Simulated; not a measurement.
# Rb3Cl6ScBr, a composed functional: a self-consistent calculation at fixed positions

Program: an electronic-structure code (development build), plane waves with its own PAW datasets. The cell is a crystal's, with a point defect. It was generated, and needn't be a real material.

## Input

Lengths are in Å, energies in eV and positions fractional. Keys for the starting density, mixing and convergence are left out.

```yaml
crystal:
  lattice:
    - [-0.000629, 5.379888, 5.388166]
    - [5.376005, 0.00131, 5.386227]
    - [5.381137, 5.383081, -0.003821]
  atoms:
    - { symbol: Rb, position: [0.280452, 0.223346, 0.250603] }
    - { symbol: Rb, position: [0.781602, 0.724679, 0.748077] }
    - { symbol: Rb, position: [0.496947, 0.493602, 0.475526] }
    - { symbol: Cl, position: [0.200987, 0.789981, 0.783446] }
    - { symbol: Cl, position: [0.778608, 0.228449, 0.760905] }
    - { symbol: Cl, position: [0.770186, 0.21799, 0.236067] }
    - { symbol: Cl, position: [0.238695, 0.79663, 0.2102] }
    - { symbol: Cl, position: [0.739869, 0.77609, 0.232419] }
    - { symbol: Cl, position: [0.211756, 0.203881, 0.787381] }
    - { symbol: Sc, position: [0.986613, 0.995875, 0.995349] }
    - { symbol: Br, position: [0.437708, 0.103824, 0.87732] }
kpoints:
  mp_grid: { grid: [3, 3, 3], shift: [0.0, 0.0, 0.5] }
magnetization:
  spin_polarized: false
scf:
  occupations: { method: fermi_dirac }
  lower_state_search: "off"
hamiltonian:
  pseudopotentials: { kind: paw }
  xc: { exchange: { rpw86: 0.15, slater: 0.85 }, correlation: lda }
basis:
  ecutwfc: 420
```

## Result

- Free energy: -20751.9345 eV per cell, -1886.5395 eV per atom (its zero depends on the PAW datasets)
- Energy extrapolated to zero smearing: -20751.8906 eV per cell
- Valence electrons: 87
- k-points at the start of the run: 14
- Spin: not polarised

Electrons near each atom are the smooth valence density's integral over a sphere (radii in Å: Rb 1.40, Cl 1.28, Sc 1.40, Br 1.40). The spheres may overlap, only waves up to 11 Å⁻¹ are summed, and the values aren't ionic charges.

| Atom | Electrons |
|---|---|
| Rb 1 | 7.45 |
| Rb 2 | 7.44 |
| Rb 3 | 7.57 |
| Cl 4 | 6.28 |
| Cl 5 | 6.27 |
| Cl 6 | 6.25 |
| Cl 7 | 6.26 |
| Cl 8 | 6.23 |
| Cl 9 | 6.83 |
| Sc 10 | 10.00 |
| Br 11 | 6.91 |

Long-wave Fourier components of the smooth valence density, as its integral over the cell times exp(-iG·r), in electrons:

| h k l | d, Å | Re | Im |
|---|---|---|---|
| 0 0 1 | 6.220 | 11.9 | 2.85 |
| 1 0 0 | 6.215 | 1.99 | -0.99 |
| 1 1 1 | 6.215 | 1.61 | -2.61 |
| 0 1 0 | 6.212 | 14.6 | -3.45 |
| 1 1 0 | 5.389 | 9.40 | 0.12 |
| 1 0 1 | 5.381 | 11.8 | 0.87 |
| 0 1 1 | 5.379 | 19.8 | 1.24 |
| 1 0 -1 | 3.809 | 11.5 | -5.48 |
| 0 1 -1 | 3.808 | 16.2 | -2.11 |
| 2 1 1 | 3.807 | 17.2 | 2.73 |
| 1 1 2 | 3.806 | 13.2 | 0.05 |
| 1 2 1 | 3.805 | 11.4 | 1.88 |
| 1 -1 0 | 3.803 | 12.8 | -7.23 |
| 1 1 -1 | 3.250 | 0.07 | 2.33 |

This state isn't known to be the ground state.
